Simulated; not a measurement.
# Ru2TeGe2, PBE: a self-consistent calculation at fixed positions

Program: an electronic-structure code (development build), plane waves with its own PAW datasets. The cell is a known structure type with other elements put in, at an estimated volume. It was generated, and needn't be a real material.

## Input

Lengths are in Å, energies in eV and positions fractional. Keys for the starting density, mixing and convergence are left out.

```yaml
crystal:
  lattice:
    - [0.0, 4.346256, 0.0]
    - [4.346256, 0.0, 0.0]
    - [2.173128, 2.173128, -5.086077]
  atoms:
    - { symbol: Ru, position: [0.75, 0.25, 0.5] }
    - { symbol: Ru, position: [0.25, 0.75, 0.5] }
    - { symbol: Te, position: [0.0, 0.0, 0.0] }
    - { symbol: Ge, position: [0.369, 0.369, 0.262] }
    - { symbol: Ge, position: [0.631, 0.631, 0.738] }
kpoints:
  mp_grid: { grid: [5, 5, 4], shift: [0.0, 0.0, 0.5] }
magnetization:
  spin_polarized: false
scf:
  occupations: { method: fermi_dirac, width: 0.011 }
  lower_state_search: "off"
hamiltonian:
  pseudopotentials: { kind: paw }
  xc: pbe
basis:
  ecutwfc: 420
```

## Result

- Free energy: -27326.5136 eV per cell, -5465.3027 eV per atom (its zero depends on the PAW datasets)
- Energy extrapolated to zero smearing: -27326.5124 eV per cell
- Valence electrons: 76
- k-points at the start of the run: 30
- Spin: not polarised

Electrons near each atom are the smooth valence density's integral over a sphere (radii in Å: Ru 1.40, Te 1.40, Ge 1.40). The spheres may overlap, only waves up to 11 Å⁻¹ are summed, and the values aren't ionic charges.

| Atom | Electrons |
|---|---|
| Ru 1 | 15.16 |
| Ru 2 | 15.16 |
| Te 3 | 13.86 |
| Ge 4 | 13.19 |
| Ge 5 | 13.19 |

Long-wave Fourier components of the smooth valence density, as its integral over the cell times exp(-iG·r), in electrons:

| h k l | d, Å | Re | Im |
|---|---|---|---|
| 0 0 1 | 5.086 | -15.5 | 0.00 |
| 0 1 0 | 3.997 | -3.63 | 0.00 |
| 0 1 1 | 3.997 | -3.63 | 0.00 |
| 1 0 0 | 3.997 | -3.63 | 0.00 |
| 1 0 1 | 3.997 | -3.63 | 0.00 |
| 1 1 1 | 3.073 | 9.29 | 0.00 |
| 1 -1 0 | 3.073 | 9.28 | 0.00 |
| 0 1 2 | 2.673 | 22.5 | 0.00 |
| 0 1 -1 | 2.673 | 22.5 | 0.00 |
| 1 0 2 | 2.673 | 22.5 | 0.00 |
| 1 0 -1 | 2.673 | 22.5 | 0.00 |
| 1 1 0 | 2.630 | 23.7 | 0.00 |
| 1 1 2 | 2.630 | 23.7 | 0.00 |
| 1 -1 1 | 2.630 | 23.7 | 0.00 |

This state isn't known to be the ground state.
